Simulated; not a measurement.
# Mg2Dy4Si4, r2SCAN: a self-consistent calculation at fixed positions

Program: an electronic-structure code (development build), plane waves with its own PAW datasets. The cell is a slab in vacuum. It was generated, and needn't be a real material.

## Input

Lengths are in Å, energies in eV and positions fractional. Keys for the starting density, mixing and convergence are left out.

```yaml
crystal:
  lattice:
    - [9.832404, 0.0, 0.0]
    - [-0.031025, 4.198561, 0.0]
    - [0.0, 0.0, 21.10841274]
  atoms:
    - { symbol: Mg, position: [0.970482, 0.041475, 0.40288114] }
    - { symbol: Mg, position: [0.494852, 0.031221, 0.40268305] }
    - { symbol: Dy, position: [0.199749, 0.531219, 0.59731695] }
    - { symbol: Dy, position: [0.872954, 0.52912, 0.51351128] }
    - { symbol: Dy, position: [0.187302, 0.472147, 0.44111449] }
    - { symbol: Dy, position: [0.535924, 0.52208, 0.52347217] }
    - { symbol: Si, position: [0.738479, 0.986079, 0.46632145] }
    - { symbol: Si, position: [0.063966, 0.985238, 0.50638863] }
    - { symbol: Si, position: [0.755889, 0.040168, 0.57402221] }
    - { symbol: Si, position: [0.350763, 0.902728, 0.51187979] }
kpoints:
  mp_grid: { grid: [2, 4, 1], shift: [0.5, 0.0, 0.0] }
magnetization:
  spin_polarized: false
scf:
  occupations: { method: fermi_dirac }
hamiltonian:
  pseudopotentials: { kind: paw }
  xc: r2scan
efield:
  axis: 3
  dipole_correction: true
basis:
  ecutwfc: 500
```

## Result

- Free energy: -48859.7843 eV per cell, -4885.9784 eV per atom (its zero depends on the PAW datasets)
- Energy extrapolated to zero smearing: -48859.1397 eV per cell
- Valence electrons: 116
- k-points at the start of the run: 4
- Spin: not polarised

Electrons near each atom are the smooth valence density's integral over a sphere (radii in Å: Mg 1.40, Dy 1.40, Si 1.40). The spheres may overlap, only waves up to 11 Å⁻¹ are summed, and the values aren't ionic charges.

| Atom | Electrons |
|---|---|
| Mg 1 | 9.06 |
| Mg 2 | 8.78 |
| Dy 3 | 17.84 |
| Dy 4 | 18.15 |
| Dy 5 | 17.93 |
| Dy 6 | 17.94 |
| Si 7 | 3.56 |
| Si 8 | 3.48 |
| Si 9 | 3.32 |
| Si 10 | 3.45 |

Long-wave Fourier components of the smooth valence density, as its integral over the cell times exp(-iG·r), in electrons:

| h k l | d, Å | Re | Im |
|---|---|---|---|
| 0 0 1 | 21.108 | -105 | -1.23 |
| 0 0 2 | 10.554 | 77.1 | 1.96 |
| 1 0 0 | 9.832 | 8.79 | -13.1 |
| 1 0 1 | 8.913 | -5.08 | 8.74 |
| 1 0 -1 | 8.913 | -9.61 | 10.2 |
| 1 0 2 | 7.194 | 1.69 | 2.01 |
| 1 0 -2 | 7.194 | 5.52 | -2.34 |
| 0 0 3 | 7.036 | -42.2 | -1.78 |
| 1 0 3 | 5.722 | -1.27 | -15.9 |
| 1 0 -3 | 5.722 | 3.22 | -6.71 |
| 0 0 4 | 5.277 | 11.9 | 0.37 |
| 2 0 0 | 4.916 | 1.79 | -7.81 |
| 2 0 1 | 4.788 | 0.47 | -5.20 |
| 2 0 -1 | 4.788 | -4.94 | 17.1 |

This state isn't known to be the ground state.
